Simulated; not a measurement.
# S14Cs2P4In2, a composed functional: a self-consistent calculation at fixed positions

Program: an electronic-structure code (development build), plane waves with its own PAW datasets. The cell is disordered. It was generated, and needn't be a real material.

## Input

Lengths are in Å, energies in eV and positions fractional. Keys for the starting density, mixing and convergence are left out.

```yaml
crystal:
  lattice:
    - [8.789443, -0.962407, 0.874601]
    - [-0.723519, 8.54588, 0.626389]
    - [-0.006864, -0.847684, 8.219589]
  atoms:
    - { symbol: S, position: [0.951171, 0.071193, 0.704786] }
    - { symbol: S, position: [0.987823, 0.561395, 0.999025] }
    - { symbol: S, position: [0.638214, 0.162217, 0.436493] }
    - { symbol: S, position: [0.218058, 0.031704, 0.525805] }
    - { symbol: S, position: [0.88026, 0.330597, 0.221941] }
    - { symbol: S, position: [0.408729, 0.186701, 0.853928] }
    - { symbol: S, position: [0.303991, 0.75051, 0.579923] }
    - { symbol: S, position: [0.654223, 0.844608, 0.985497] }
    - { symbol: Cs, position: [0.649929, 0.612984, 0.382246] }
    - { symbol: Cs, position: [0.04159, 0.983659, 0.114165] }
    - { symbol: P, position: [0.38599, 0.263604, 0.234685] }
    - { symbol: P, position: [0.951772, 0.746395, 0.745559] }
    - { symbol: P, position: [0.688862, 0.467005, 0.939595] }
    - { symbol: P, position: [0.463164, 0.580672, 0.804424] }
    - { symbol: In, position: [0.258738, 0.554977, 0.179568] }
    - { symbol: In, position: [0.429285, 0.928627, 0.254124] }
    - { symbol: S, position: [0.650913, 0.945676, 0.676237] }
    - { symbol: S, position: [0.040903, 0.585313, 0.474447] }
    - { symbol: S, position: [0.058466, 0.273805, 0.455413] }
    - { symbol: S, position: [0.651621, 0.166067, 0.053391] }
    - { symbol: S, position: [0.380445, 0.866734, 0.876782] }
    - { symbol: S, position: [0.804172, 0.353658, 0.647066] }
kpoints:
  mp_grid: { grid: [2, 2, 3], shift: [0.5, 0.5, 0.5] }
magnetization:
  spin_polarized: false
scf:
  occupations: { method: fermi_dirac, width: 0.0197 }
  lower_state_search: "off"
hamiltonian:
  pseudopotentials: { kind: paw }
  xc: { exchange: rpbe, correlation: pbe }
basis:
  ecutwfc: 420
```

## Result

- Free energy: -38271.5974 eV per cell, -1739.6181 eV per atom (its zero depends on the PAW datasets)
- Energy extrapolated to zero smearing: -38271.5867 eV per cell
- Valence electrons: 148
- k-points at the start of the run: 6
- Spin: not polarised

Electrons near each atom are the smooth valence density's integral over a sphere (radii in Å: S 1.32, Cs 1.40, P 1.39, In 1.40). The spheres may overlap, only waves up to 11 Å⁻¹ are summed, and the values aren't ionic charges.

| Atom | Electrons |
|---|---|
| S 1 | 4.89 |
| S 2 | 5.01 |
| S 3 | 4.91 |
| S 4 | 4.92 |
| S 5 | 4.94 |
| S 6 | 4.86 |
| S 7 | 4.92 |
| S 8 | 4.97 |
| Cs 9 | 6.71 |
| Cs 10 | 6.71 |
| P 11 | 3.87 |
| P 12 | 3.79 |
| P 13 | 3.83 |
| P 14 | 3.86 |
| In 15 | 11.20 |
| In 16 | 11.24 |
| S 17 | 4.86 |
| S 18 | 4.95 |
| S 19 | 4.91 |
| S 20 | 4.91 |
| S 21 | 4.94 |
| S 22 | 4.89 |

Long-wave Fourier components of the smooth valence density, as its integral over the cell times exp(-iG·r), in electrons:

| h k l | d, Å | Re | Im |
|---|---|---|---|
| 1 0 0 | 8.686 | -9.00 | -3.50 |
| 0 1 0 | 8.453 | 5.94 | 4.49 |
| 0 0 1 | 8.214 | 1.93 | -12.0 |
| 1 -1 0 | 6.696 | -24.5 | 4.43 |
| 1 0 1 | 6.307 | -19.6 | 5.58 |
| 0 1 -1 | 5.920 | 2.57 | -2.15 |
| 0 1 1 | 5.862 | -4.41 | 10.3 |
| 1 0 -1 | 5.679 | 5.57 | -3.74 |
| 1 1 0 | 5.573 | -1.02 | -8.69 |
| 1 -1 1 | 5.431 | 7.99 | 8.37 |
| 1 -1 -1 | 4.979 | -3.65 | -9.55 |
| 1 1 1 | 4.747 | -1.19 | 15.5 |
| 1 1 -1 | 4.487 | -0.08 | 6.62 |
| 2 0 0 | 4.343 | 4.02 | 3.18 |

This state isn't known to be the ground state.
